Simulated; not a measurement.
# I6Cu4K2, PBE: a self-consistent calculation at fixed positions

Program: an electronic-structure code (development build), plane waves with its own PAW datasets. The cell is a known structure type with other elements put in, then strained and with its atoms displaced. It was generated, and needn't be a real material.

## Input

Lengths are in Å, energies in eV and positions fractional. Keys for the starting density, mixing and convergence are left out.

```yaml
crystal:
  lattice:
    - [4.953721, 6.2657, 0.041701]
    - [4.960379, -6.271021, -0.025583]
    - [-0.009316, -0.031075, -5.74033]
  atoms:
    - { symbol: I, position: [0.57315, 0.827185, 0.769714] }
    - { symbol: I, position: [0.400313, 0.172422, 0.237713] }
    - { symbol: I, position: [0.807, 0.600382, 0.243826] }
    - { symbol: I, position: [0.1624, 0.41249, 0.754606] }
    - { symbol: I, position: [0.134658, 0.878003, 0.735172] }
    - { symbol: I, position: [0.82434, 0.091207, 0.261165] }
    - { symbol: Cu, position: [0.834351, 0.8217, 0.005185] }
    - { symbol: Cu, position: [0.139409, 0.155657, 0.457032] }
    - { symbol: Cu, position: [0.131824, 0.156105, 0.964206] }
    - { symbol: Cu, position: [0.869338, 0.88513, 0.505485] }
    - { symbol: K, position: [0.667741, 0.31843, 0.782208] }
    - { symbol: K, position: [0.329707, 0.647656, 0.267858] }
kpoints:
  mp_grid: { grid: [3, 3, 3], shift: [0.5, 0.5, 0.5] }
magnetization:
  spin_polarized: false
scf:
  occupations: { method: fermi_dirac }
  lower_state_search: "off"
hamiltonian:
  pseudopotentials: { kind: paw }
  xc: pbe
basis:
  ecutwfc: 420
```

## Result

- Free energy: -74658.5198 eV per cell, -6221.5433 eV per atom (its zero depends on the PAW datasets)
- Energy extrapolated to zero smearing: -74658.5198 eV per cell
- Valence electrons: 196
- k-points at the start of the run: 14
- Spin: not polarised

Electrons near each atom are the smooth valence density's integral over a sphere (radii in Å: I 1.40, Cu 1.40, K 1.40). The spheres may overlap, only waves up to 11 Å⁻¹ are summed, and the values aren't ionic charges.

| Atom | Electrons |
|---|---|
| I 1 | 15.19 |
| I 2 | 15.21 |
| I 3 | 15.32 |
| I 4 | 15.23 |
| I 5 | 15.21 |
| I 6 | 15.30 |
| Cu 7 | 18.89 |
| Cu 8 | 18.57 |
| Cu 9 | 18.62 |
| Cu 10 | 18.83 |
| K 11 | 7.79 |
| K 12 | 7.80 |

Long-wave Fourier components of the smooth valence density, as its integral over the cell times exp(-iG·r), in electrons:

| h k l | d, Å | Re | Im |
|---|---|---|---|
| 0 1 0 | 7.780 | 46.6 | 0.77 |
| 1 0 0 | 7.772 | 42.0 | 2.91 |
| 1 -1 0 | 6.268 | 66.4 | 6.22 |
| 0 0 1 | 5.740 | 2.39 | -0.94 |
| 1 1 0 | 4.957 | -26.1 | 2.31 |
| 1 0 -1 | 4.638 | -25.7 | 1.05 |
| 0 1 1 | 4.628 | -20.9 | 1.13 |
| 0 1 -1 | 4.610 | 7.83 | 3.54 |
| 1 0 1 | 4.597 | 14.2 | 8.50 |
| 1 -1 -1 | 4.256 | 14.7 | 3.47 |
| 1 -1 1 | 4.211 | -14.5 | -9.50 |
| 0 2 0 | 3.890 | -24.7 | -2.17 |
| 2 0 0 | 3.886 | -31.7 | -5.11 |
| 1 -2 0 | 3.852 | 34.7 | 1.90 |

This state isn't known to be the ground state.
